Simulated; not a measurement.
# Zn2N2CaP2, BLYP: a self-consistent calculation at fixed positions

Program: an electronic-structure code (development build), plane waves with its own PAW datasets. The cell is a known structure type with other elements put in, at an estimated volume. It was generated, and needn't be a real material.

## Input

Lengths are in Å, energies in eV and positions fractional. Keys for the starting density, mixing and convergence are left out.

```yaml
crystal:
  lattice:
    - [2.605711, 4.513222, 0.0]
    - [-2.605711, 4.513222, 0.0]
    - [0.0, 0.0, 7.716525]
  atoms:
    - { symbol: Zn, position: [0.6667, 0.6666, 0.7] }
    - { symbol: Zn, position: [0.3333, 0.3334, 0.3] }
    - { symbol: "N", position: [0.6667, 0.6666, 0.45] }
    - { symbol: "N", position: [0.3333, 0.3334, 0.55] }
    - { symbol: Ca, position: [0.0, 0.0, 0.0] }
    - { symbol: P, position: [0.6667, 0.6666, 0.25] }
    - { symbol: P, position: [0.3333, 0.3334, 0.75] }
kpoints:
  mp_grid: { grid: [4, 4, 3], shift: [0.0, 0.0, 0.0] }
magnetization:
  spin_polarized: false
scf:
  occupations: { method: fermi_dirac }
  lower_state_search: "off"
hamiltonian:
  pseudopotentials: { kind: paw }
  xc: blyp
basis:
  ecutwfc: 420
```

## Result

- Free energy: -10768.0309 eV per cell, -1538.2901 eV per atom (its zero depends on the PAW datasets)
- Energy extrapolated to zero smearing: -10767.9329 eV per cell
- Valence electrons: 54
- k-points at the start of the run: 17
- Spin: not polarised

Electrons near each atom are the smooth valence density's integral over a sphere (radii in Å: Zn 1.40, N 1.02, Ca 1.40, P 1.39). The spheres may overlap, only waves up to 11 Å⁻¹ are summed, and the values aren't ionic charges.

| Atom | Electrons |
|---|---|
| Zn 1 | 11.18 |
| Zn 2 | 11.18 |
| N 3 | 5.01 |
| N 4 | 5.01 |
| Ca 5 | 8.24 |
| P 6 | 5.20 |
| P 7 | 5.20 |

Long-wave Fourier components of the smooth valence density, as its integral over the cell times exp(-iG·r), in electrons:

| h k l | d, Å | Re | Im |
|---|---|---|---|
| 0 0 1 | 7.716 | -7.27 | 0.00 |
| 0 1 0 | 4.513 | -10.3 | 0.00 |
| 1 0 0 | 4.513 | -10.3 | 0.00 |
| 1 1 0 | 4.513 | -10.3 | 0.00 |
| 0 1 1 | 3.896 | 4.35 | 0.00 |
| 0 1 -1 | 3.896 | 22.2 | 0.00 |
| 1 0 1 | 3.896 | 4.34 | 0.00 |
| 1 0 -1 | 3.896 | 22.2 | 0.00 |
| 1 1 1 | 3.896 | 22.2 | 0.00 |
| 1 1 -1 | 3.896 | 4.34 | 0.00 |
| 0 0 2 | 3.858 | -7.32 | 0.00 |
| 0 1 2 | 2.933 | 16.1 | 0.00 |
| 0 1 -2 | 2.933 | 6.27 | 0.00 |
| 1 0 2 | 2.933 | 16.0 | 0.00 |

This state isn't known to be the ground state.
